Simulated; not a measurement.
# Ba2F2Zn2Sb2, PBE: a self-consistent calculation at fixed positions

Program: an electronic-structure code (development build), plane waves with its own PAW datasets. The cell is strained, with displaced atoms. It was generated, and needn't be a real material.

## Input

Lengths are in Å, energies in eV and positions fractional. Keys for the starting density, mixing and convergence are left out.

```yaml
crystal:
  lattice:
    - [4.472469, 0.092969, -0.089662]
    - [0.092969, 4.245198, 0.011641]
    - [-0.19755, 0.025648, 9.635821]
  atoms:
    - { symbol: Ba, position: [0.744062, 0.7502, 0.345596] }
    - { symbol: Ba, position: [0.248529, 0.24438, 0.659842] }
    - { symbol: F, position: [0.256566, 0.733678, 0.49735] }
    - { symbol: F, position: [0.748245, 0.257105, 0.505768] }
    - { symbol: Zn, position: [0.262681, 0.751695, 0.008008] }
    - { symbol: Zn, position: [0.752183, 0.237385, 0.99848] }
    - { symbol: Sb, position: [0.239299, 0.250966, 0.173466] }
    - { symbol: Sb, position: [0.741617, 0.756482, 0.838717] }
kpoints:
  mp_grid: { grid: [4, 4, 2], shift: [0.0, 0.5, 0.0] }
magnetization:
  spin_polarized: false
scf:
  occupations: { method: fermi_dirac }
  lower_state_search: "off"
hamiltonian:
  pseudopotentials: { kind: paw }
  xc: pbe
basis:
  ecutwfc: 420
```

## Result

- Free energy: -33131.4279 eV per cell, -4141.4285 eV per atom (its zero depends on the PAW datasets)
- Energy extrapolated to zero smearing: -33131.4209 eV per cell
- Valence electrons: 88
- k-points at the start of the run: 16
- Spin: not polarised

Electrons near each atom are the smooth valence density's integral over a sphere (radii in Å: Ba 1.40, F 0.96, Zn 1.40, Sb 1.40). The spheres may overlap, only waves up to 11 Å⁻¹ are summed, and the values aren't ionic charges.

| Atom | Electrons |
|---|---|
| Ba 1 | 7.38 |
| Ba 2 | 7.37 |
| F 3 | 6.70 |
| F 4 | 6.70 |
| Zn 5 | 11.27 |
| Zn 6 | 11.29 |
| Sb 7 | 13.30 |
| Sb 8 | 13.31 |

Long-wave Fourier components of the smooth valence density, as its integral over the cell times exp(-iG·r), in electrons:

| h k l | d, Å | Re | Im |
|---|---|---|---|
| 0 0 1 | 9.630 | 13.6 | -0.72 |
| 0 0 2 | 4.815 | 16.2 | 0.02 |
| 1 0 0 | 4.467 | -1.01 | 0.04 |
| 0 1 0 | 4.242 | 0.55 | 0.00 |
| 1 0 -1 | 4.116 | 11.1 | 1.55 |
| 1 0 1 | 3.990 | -11.4 | -0.29 |
| 0 1 1 | 3.892 | -7.51 | 1.18 |
| 0 1 -1 | 3.873 | 11.2 | 0.02 |
| 1 0 -2 | 3.343 | 23.7 | 2.69 |
| 1 0 2 | 3.210 | -24.6 | 0.47 |
| 0 0 3 | 3.210 | -5.18 | 1.04 |
| 0 1 2 | 3.194 | -22.9 | 1.72 |
| 0 1 -2 | 3.172 | 22.2 | 1.16 |
| 1 1 0 | 3.144 | 2.56 | -1.04 |

This state isn't known to be the ground state.
